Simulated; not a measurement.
# InPd2Er, a composed functional: a self-consistent calculation at fixed positions

Program: an electronic-structure code (development build), plane waves with its own PAW datasets. The cell is strained, with displaced atoms. It was generated, and needn't be a real material.

## Input

Lengths are in Å, energies in eV and positions fractional. Keys for the starting density, mixing and convergence are left out.

```yaml
crystal:
  lattice:
    - [0.012197, 3.249206, 3.25953]
    - [3.236344, 0.009029, 3.262698]
    - [3.240559, 3.256589, 0.004814]
  atoms:
    - { symbol: In, position: [0.986271, 0.012605, 0.999783] }
    - { symbol: Pd, position: [0.262065, 0.248646, 0.237429] }
    - { symbol: Pd, position: [0.744699, 0.745692, 0.761533] }
    - { symbol: Er, position: [0.489679, 0.500612, 0.505452] }
kpoints:
  mp_grid: { grid: [5, 5, 5], shift: [0.5, 0.5, 0.5] }
magnetization:
  spin_polarized: false
scf:
  occupations: { method: cold, width: 0.1658 }
  lower_state_search: "off"
hamiltonian:
  pseudopotentials: { kind: paw }
  xc:
    exchange: { pbe: { weight: 1.0, kappa: 0.596, mu: 0.2785 } }
    correlation: { pbe: { weight: 1.0, beta: 0.0862 } }
basis:
  ecutwfc: 420
```

## Result

- Free energy: -31775.1948 eV per cell, -7943.7987 eV per atom (its zero depends on the PAW datasets)
- Energy extrapolated to zero smearing: -31775.1969 eV per cell
- Valence electrons: 71
- k-points at the start of the run: 63
- Spin: not polarised

Electrons near each atom are the smooth valence density's integral over a sphere (radii in Å: In 1.40, Pd 1.40, Er 1.40). The spheres may overlap, only waves up to 11 Å⁻¹ are summed, and the values aren't ionic charges.

| Atom | Electrons |
|---|---|
| In 1 | 11.71 |
| Pd 2 | 17.47 |
| Pd 3 | 17.47 |
| Er 4 | 20.27 |

Long-wave Fourier components of the smooth valence density, as its integral over the cell times exp(-iG·r), in electrons:

| h k l | d, Å | Re | Im |
|---|---|---|---|
| 1 1 1 | 3.759 | -7.88 | -0.37 |
| 0 0 1 | 3.751 | -5.49 | 0.59 |
| 0 1 0 | 3.745 | -7.84 | -0.65 |
| 1 0 0 | 3.740 | -9.03 | -0.27 |
| 1 1 0 | 3.259 | -1.38 | 1.08 |
| 1 0 1 | 3.248 | -1.43 | 1.63 |
| 0 1 1 | 3.232 | -1.36 | -1.73 |
| 2 1 1 | 2.301 | 35.3 | 1.23 |
| 0 1 -1 | 2.300 | 35.3 | 0.16 |
| 1 2 1 | 2.298 | 35.3 | 0.18 |
| 1 1 2 | 2.297 | 35.3 | 0.02 |
| 1 0 -1 | 2.292 | 35.0 | 1.21 |
| 1 -1 0 | 2.285 | 35.0 | 1.04 |
| 2 2 1 | 1.966 | -6.14 | -0.81 |

This state isn't known to be the ground state.
